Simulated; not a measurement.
# S2KRh2, r2SCAN: a self-consistent calculation at fixed positions

Program: an electronic-structure code (development build), plane waves with its own PAW datasets. The cell is a known structure type with other elements put in, at an estimated volume. It was generated, and needn't be a real material.

## Input

Lengths are in Å, energies in eV and positions fractional. Keys for the starting density, mixing and convergence are left out.

```yaml
crystal:
  lattice:
    - [0.0, 3.824516, 0.0]
    - [3.824516, 0.0, 0.0]
    - [1.912258, 1.912258, -6.471211]
  atoms:
    - { symbol: S, position: [0.36, 0.36, 0.28] }
    - { symbol: S, position: [0.64, 0.64, 0.72] }
    - { symbol: K, position: [0.0, 0.0, 0.0] }
    - { symbol: Rh, position: [0.75, 0.25, 0.5] }
    - { symbol: Rh, position: [0.25, 0.75, 0.5] }
kpoints:
  mp_grid: { grid: [5, 5, 3], shift: [0.0, 0.0, 0.5] }
magnetization:
  spin_polarized: false
scf:
  occupations: { method: fermi_dirac }
  lower_state_search: "off"
hamiltonian:
  pseudopotentials: { kind: paw }
  xc: r2scan
basis:
  ecutwfc: 500
```

## Result

- Free energy: -16187.6645 eV per cell, -3237.5329 eV per atom (its zero depends on the PAW datasets)
- Energy extrapolated to zero smearing: -16187.5934 eV per cell
- Valence electrons: 55
- k-points at the start of the run: 24
- Spin: not polarised

Electrons near each atom are the smooth valence density's integral over a sphere (radii in Å: S 1.32, K 1.40, Rh 1.40). The spheres may overlap, only waves up to 11 Å⁻¹ are summed, and the values aren't ionic charges.

| Atom | Electrons |
|---|---|
| S 1 | 5.55 |
| S 2 | 5.55 |
| K 3 | 7.86 |
| Rh 4 | 16.52 |
| Rh 5 | 16.52 |

Long-wave Fourier components of the smooth valence density, as its integral over the cell times exp(-iG·r), in electrons:

| h k l | d, Å | Re | Im |
|---|---|---|---|
| 0 0 1 | 6.471 | -24.7 | 0.00 |
| 0 1 0 | 3.668 | 1.48 | 0.00 |
| 1 0 0 | 3.668 | 1.48 | 0.00 |
| 0 1 1 | 3.668 | 1.48 | 0.00 |
| 1 0 1 | 3.668 | 1.48 | 0.00 |
| 0 0 2 | 3.236 | 22.6 | 0.00 |
| 0 1 -1 | 2.862 | 8.88 | 0.00 |
| 1 0 -1 | 2.862 | 8.88 | 0.00 |
| 0 1 2 | 2.862 | 8.88 | 0.00 |
| 1 0 2 | 2.862 | 8.88 | 0.00 |
| 1 1 1 | 2.704 | -10.7 | 0.00 |
| 1 -1 0 | 2.704 | -10.7 | 0.00 |
| 1 1 0 | 2.495 | 21.5 | 0.00 |
| 1 1 2 | 2.495 | 21.5 | 0.00 |

This state isn't known to be the ground state.
